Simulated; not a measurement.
# Sr2S2Cu2F2, PBE: a self-consistent calculation at fixed positions

Program: an electronic-structure code (development build), plane waves with its own PAW datasets. The cell matches entry 1528746 of the Crystallography Open Database, at 1.048 times its volume per atom.

## Input

Lengths are in Å, energies in eV and positions fractional. Keys for the starting density, mixing and convergence are left out.

```yaml
crystal:
  lattice:
    - [4.0177, 0.0, 0.0]
    - [0.0, 4.0177, 0.0]
    - [0.0, 0.0, 8.79405]
  atoms:
    - { symbol: Sr, position: [0.25, 0.25, 0.1677] }
    - { symbol: Sr, position: [0.75, 0.75, 0.8323] }
    - { symbol: S, position: [0.25, 0.25, 0.6648] }
    - { symbol: S, position: [0.75, 0.75, 0.3352] }
    - { symbol: Cu, position: [0.25, 0.75, 0.0] }
    - { symbol: Cu, position: [0.75, 0.25, 0.0] }
    - { symbol: F, position: [0.25, 0.75, 0.5] }
    - { symbol: F, position: [0.75, 0.25, 0.5] }
kpoints:
  mp_grid: { grid: [5, 5, 2], shift: [0.5, 0.5, 0.0] }
magnetization:
  spin_polarized: false
scf:
  occupations: { method: fermi_dirac }
  lower_state_search: "off"
hamiltonian:
  pseudopotentials: { kind: paw }
  xc: pbe
basis:
  ecutwfc: 420
```

## Result

- Free energy: -23751.3740 eV per cell, -2968.9218 eV per atom (its zero depends on the PAW datasets)
- Energy extrapolated to zero smearing: -23751.1971 eV per cell
- Valence electrons: 84
- k-points at the start of the run: 12
- Spin: not polarised

Electrons near each atom are the smooth valence density's integral over a sphere (radii in Å: Sr 1.40, S 1.32, Cu 1.40, F 0.96). The spheres may overlap, only waves up to 11 Å⁻¹ are summed, and the values aren't ionic charges.

| Atom | Electrons |
|---|---|
| Sr 1 | 8.38 |
| Sr 2 | 8.38 |
| S 3 | 4.89 |
| S 4 | 4.89 |
| Cu 5 | 18.67 |
| Cu 6 | 18.67 |
| F 7 | 6.53 |
| F 8 | 6.53 |

Long-wave Fourier components of the smooth valence density, as its integral over the cell times exp(-iG·r), in electrons:

| h k l | d, Å | Re | Im |
|---|---|---|---|
| 0 0 1 | 8.794 | 26.2 | 0.00 |
| 0 0 2 | 4.397 | 35.1 | 0.00 |
| 0 1 1 | 3.654 | -3.98 | 0.00 |
| 0 1 -1 | 3.654 | 3.98 | 0.00 |
| 1 0 1 | 3.654 | -3.98 | 0.00 |
| 1 0 -1 | 3.654 | 3.98 | 0.00 |
| 0 1 2 | 2.966 | -12.1 | 0.00 |
| 0 1 -2 | 2.966 | 12.1 | 0.00 |
| 1 0 2 | 2.966 | -12.1 | 0.00 |
| 1 0 -2 | 2.966 | 12.1 | 0.00 |
| 0 0 3 | 2.931 | 14.0 | 0.00 |
| 1 1 0 | 2.841 | 25.8 | 0.00 |
| 1 -1 0 | 2.841 | -25.8 | 0.00 |
| 1 1 1 | 2.703 | 15.4 | 0.00 |

This state isn't known to be the ground state.
